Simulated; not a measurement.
# Tl4S8Cr4Se, a composed functional: a self-consistent calculation at fixed positions

Program: an electronic-structure code (development build), plane waves with its own PAW datasets. The cell is a crystal's, with a point defect. It was generated, and needn't be a real material.

## Input

Lengths are in Å, energies in eV and positions fractional. Keys for the starting density, mixing and convergence are left out.

```yaml
crystal:
  lattice:
    - [7.097491, 0.1521, 0.029311]
    - [-3.417023, 6.070427, 0.044465]
    - [-1.722152, 1.056877, 7.700155]
  atoms:
    - { symbol: Tl, position: [0.079681, 0.433732, 0.514132] }
    - { symbol: Tl, position: [0.117976, 0.923706, 0.507547] }
    - { symbol: Tl, position: [0.614339, 0.431863, 0.464697] }
    - { symbol: Tl, position: [0.571092, 0.912218, 0.514886] }
    - { symbol: S, position: [0.217165, 0.32477, 0.165611] }
    - { symbol: S, position: [0.198718, 0.791735, 0.191309] }
    - { symbol: S, position: [0.713873, 0.301816, 0.172876] }
    - { symbol: S, position: [0.701158, 0.809004, 0.151593] }
    - { symbol: Cr, position: [0.978345, 0.992857, 0.001635], spin: 3.0 }
    - { symbol: Cr, position: [0.027713, 0.515498, 0.018487], spin: 3.0 }
    - { symbol: Cr, position: [0.493742, 0.985423, 0.007732], spin: 3.0 }
    - { symbol: Cr, position: [0.501672, 0.513157, 0.00051], spin: 3.0 }
    - { symbol: S, position: [0.286535, 0.20649, 0.828876] }
    - { symbol: S, position: [0.289821, 0.695606, 0.86113] }
    - { symbol: S, position: [0.813265, 0.203459, 0.81336] }
    - { symbol: S, position: [0.801264, 0.692963, 0.828581] }
    - { symbol: Se, position: [0.412509, 0.600231, 0.344072] }
kpoints:
  mp_grid: { grid: [3, 3, 3], shift: [0.5, 0.0, 0.5] }
magnetization:
  spin_polarized: true
scf:
  occupations: { method: fermi_dirac }
hamiltonian:
  pseudopotentials: { kind: paw }
  xc: { exchange: r2scan, correlation: pbe }
basis:
  ecutwfc: 500
```

## Result

- Free energy: -72087.4530 eV per cell, -4240.4384 eV per atom (its zero depends on the PAW datasets)
- Energy extrapolated to zero smearing: -72087.3832 eV per cell
- Valence electrons: 172
- k-points at the start of the run: 14
- Spin: collinear
- Total spin moment of the cell: about 12.2 μB

Electrons near each atom are the smooth valence density's integral over a sphere (radii in Å: Tl 1.40, S 1.32, Cr 1.40, Se 1.40). The spheres may overlap, only waves up to 11 Å⁻¹ are summed, and the values aren't ionic charges. The spin moments are the program's own, from other spheres that don't overlap.

| Atom | Electrons | Spin moment, μB |
|---|---|---|
| Tl 1 | 11.27 | 0.00 |
| Tl 2 | 11.17 | 0.00 |
| Tl 3 | 11.47 | 0.01 |
| Tl 4 | 11.28 | 0.00 |
| S 5 | 5.60 | -0.07 |
| S 6 | 5.53 | -0.05 |
| S 7 | 5.40 | -0.05 |
| S 8 | 5.72 | -0.06 |
| Cr 9 | 13.38 | 2.73 |
| Cr 10 | 13.58 | 2.56 |
| Cr 11 | 13.29 | 2.78 |
| Cr 12 | 13.44 | 2.75 |
| S 13 | 5.36 | -0.07 |
| S 14 | 5.65 | -0.05 |
| S 15 | 5.33 | -0.12 |
| S 16 | 5.39 | -0.09 |
| Se 17 | 15.77 | 0.04 |

Long-wave Fourier components of the smooth valence density, as its integral over the cell times exp(-iG·r), in electrons:

| h k l | d, Å | Re | Im |
|---|---|---|---|
| 0 0 1 | 7.696 | 18.4 | -14.7 |
| 1 0 0 | 6.215 | -11.9 | -9.29 |
| 0 1 0 | 6.073 | -13.8 | 14.1 |
| 1 -1 0 | 5.832 | 0.74 | 15.6 |
| 1 -1 -1 | 5.352 | -6.02 | 2.68 |
| 0 1 1 | 5.158 | 12.7 | 11.2 |
| 1 0 -1 | 5.143 | 11.4 | -8.27 |
| 1 0 1 | 4.577 | 1.10 | 14.8 |
| 0 1 -1 | 4.454 | -0.68 | -13.5 |
| 1 -1 1 | 4.165 | 8.84 | -2.91 |
| 0 0 2 | 3.848 | 55.8 | 7.78 |
| 1 -1 -2 | 3.671 | 0.17 | -11.4 |
| 1 1 0 | 3.613 | 11.7 | -2.55 |
| 0 1 2 | 3.496 | -1.31 | -7.73 |

This state isn't known to be the ground state.
